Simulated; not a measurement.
# Tb3Au3In3, PBE: a self-consistent calculation at fixed positions

Program: an electronic-structure code (development build), plane waves with its own PAW datasets. The cell is a known structure type with other elements put in, at an estimated volume. It was generated, and needn't be a real material.

## Input

Lengths are in Å, energies in eV and positions fractional. Keys for the starting density, mixing and convergence are left out.

```yaml
crystal:
  lattice:
    - [3.81645832, 6.61029596, 0.0]
    - [-3.81645832, 6.61029596, 0.0]
    - [0.0, 0.0, 3.94436735]
  atoms:
    - { symbol: Tb, position: [0.59365, 0.40635, 0.0], spin: 6.0 }
    - { symbol: Tb, position: [0.40635, 0.0, 0.0], spin: 6.0 }
    - { symbol: Tb, position: [0.0, 0.59365, 0.0], spin: 6.0 }
    - { symbol: Au, position: [0.0, 0.0, 0.0] }
    - { symbol: In, position: [0.2589, 0.7411, 0.5] }
    - { symbol: In, position: [0.7411, 0.0, 0.5] }
    - { symbol: In, position: [0.0, 0.2589, 0.5] }
    - { symbol: Au, position: [0.3333, 0.3334, 0.5] }
    - { symbol: Au, position: [0.6667, 0.6666, 0.5] }
kpoints:
  mp_grid: { grid: [3, 3, 5], shift: [0.0, 0.0, 0.0] }
magnetization:
  spin_polarized: true
scf:
  occupations: { method: fermi_dirac }
hamiltonian:
  pseudopotentials: { kind: paw }
  xc: pbe
basis:
  ecutwfc: 420
```

## Result

- Free energy: -86079.3486 eV per cell, -9564.3721 eV per atom (its zero depends on the PAW datasets)
- Energy extrapolated to zero smearing: -86079.0569 eV per cell
- Valence electrons: 153
- k-points at the start of the run: 12
- Spin: collinear
- Total spin moment of the cell: about 17.8 μB

Electrons near each atom are the smooth valence density's integral over a sphere (radii in Å: Tb 1.40, Au 1.40, In 1.40). The spheres may overlap, only waves up to 11 Å⁻¹ are summed, and the values aren't ionic charges. The spin moments are the program's own, from other spheres that don't overlap.

| Atom | Electrons | Spin moment, μB |
|---|---|---|
| Tb 1 | 16.76 | 5.82 |
| Tb 2 | 16.76 | 5.81 |
| Tb 3 | 16.76 | 5.82 |
| Au 4 | 18.03 | 0.00 |
| In 5 | 11.61 | -0.01 |
| In 6 | 11.61 | 0.00 |
| In 7 | 11.61 | -0.01 |
| Au 8 | 17.99 | 0.00 |
| Au 9 | 17.99 | 0.00 |

Long-wave Fourier components of the smooth valence density, as its integral over the cell times exp(-iG·r), in electrons:

| h k l | d, Å | Re | Im |
|---|---|---|---|
| 0 1 0 | 6.610 | -1.00 | 0.00 |
| 1 0 0 | 6.610 | -0.98 | 0.00 |
| 1 1 0 | 6.610 | -0.98 | 0.00 |
| 0 0 1 | 3.944 | -0.67 | 0.00 |
| 1 -1 0 | 3.817 | 14.5 | -8.39 |
| 1 2 0 | 3.817 | 14.5 | -8.39 |
| 2 1 0 | 3.817 | 14.6 | 8.39 |
| 0 1 1 | 3.387 | 10.1 | 0.00 |
| 0 1 -1 | 3.387 | 10.1 | 0.00 |
| 1 0 1 | 3.387 | 10.1 | 0.00 |
| 1 0 -1 | 3.387 | 10.1 | 0.00 |
| 1 1 1 | 3.387 | 10.1 | 0.00 |
| 1 1 -1 | 3.387 | 10.1 | 0.00 |
| 0 2 0 | 3.305 | 13.7 | 0.00 |

This state isn't known to be the ground state. An open f shell has many self-consistent states, and a run often ends in a higher one.
